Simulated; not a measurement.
# C2CuRb, a composed functional: a self-consistent calculation at fixed positions

Program: an electronic-structure code (development build), plane waves with its own PAW datasets. The cell matches entry 1536174 of the Crystallography Open Database, at 0.998 times its volume per atom.

## Input

Lengths are in Å, energies in eV and positions fractional. Keys for the starting density, mixing and convergence are left out.

```yaml
crystal:
  lattice:
    - [4.457791, 0.0, 0.0]
    - [0.0, 4.457791, 0.0]
    - [0.0, 0.0, 4.914242]
  atoms:
    - { symbol: C, position: [0.0, 0.0, 0.378] }
    - { symbol: C, position: [0.0, 0.0, 0.622] }
    - { symbol: Cu, position: [0.0, 0.0, 0.0] }
    - { symbol: Rb, position: [0.5, 0.5, 0.5] }
kpoints:
  mp_grid: { grid: [4, 4, 4], shift: [0.0, 0.0, 0.0] }
magnetization:
  spin_polarized: false
scf:
  occupations: { method: tetrahedron }
  lower_state_search: "off"
hamiltonian:
  pseudopotentials: { kind: paw }
  xc: { exchange: { b88: 0.67, rpw86: 0.33 }, correlation: pbesol }
basis:
  ecutwfc: 420
```

## Result

- Free energy: -10446.6457 eV per cell, -2611.6614 eV per atom (its zero depends on the PAW datasets)
- Valence electrons: 36
- k-points at the start of the run: 18
- Spin: not polarised

Electrons near each atom are the smooth valence density's integral over a sphere (radii in Å: C 1.06, Cu 1.40, Rb 1.40). The spheres may overlap, only waves up to 11 Å⁻¹ are summed, and the values aren't ionic charges.

| Atom | Electrons |
|---|---|
| C 1 | 4.45 |
| C 2 | 4.45 |
| Cu 3 | 18.94 |
| Rb 4 | 7.41 |

Long-wave Fourier components of the smooth valence density, as its integral over the cell times exp(-iG·r), in electrons:

| h k l | d, Å | Re | Im |
|---|---|---|---|
| 0 0 1 | 4.914 | 5.65 | 0.00 |
| 0 1 0 | 4.458 | 17.1 | 0.00 |
| 1 0 0 | 4.458 | 17.1 | 0.00 |
| 0 1 1 | 3.302 | 16.1 | 0.00 |
| 0 1 -1 | 3.302 | 16.1 | 0.00 |
| 1 0 1 | 3.302 | 16.1 | 0.00 |
| 1 0 -1 | 3.302 | 16.1 | 0.00 |
| 1 1 0 | 3.152 | 24.3 | 0.00 |
| 1 -1 0 | 3.152 | 24.3 | 0.00 |
| 1 1 1 | 2.653 | 7.24 | 0.00 |
| 1 1 -1 | 2.653 | 7.24 | 0.00 |
| 1 -1 1 | 2.653 | 7.24 | 0.00 |
| 1 -1 -1 | 2.653 | 7.24 | 0.00 |
| 0 0 2 | 2.457 | 16.3 | 0.00 |

This state isn't known to be the ground state.
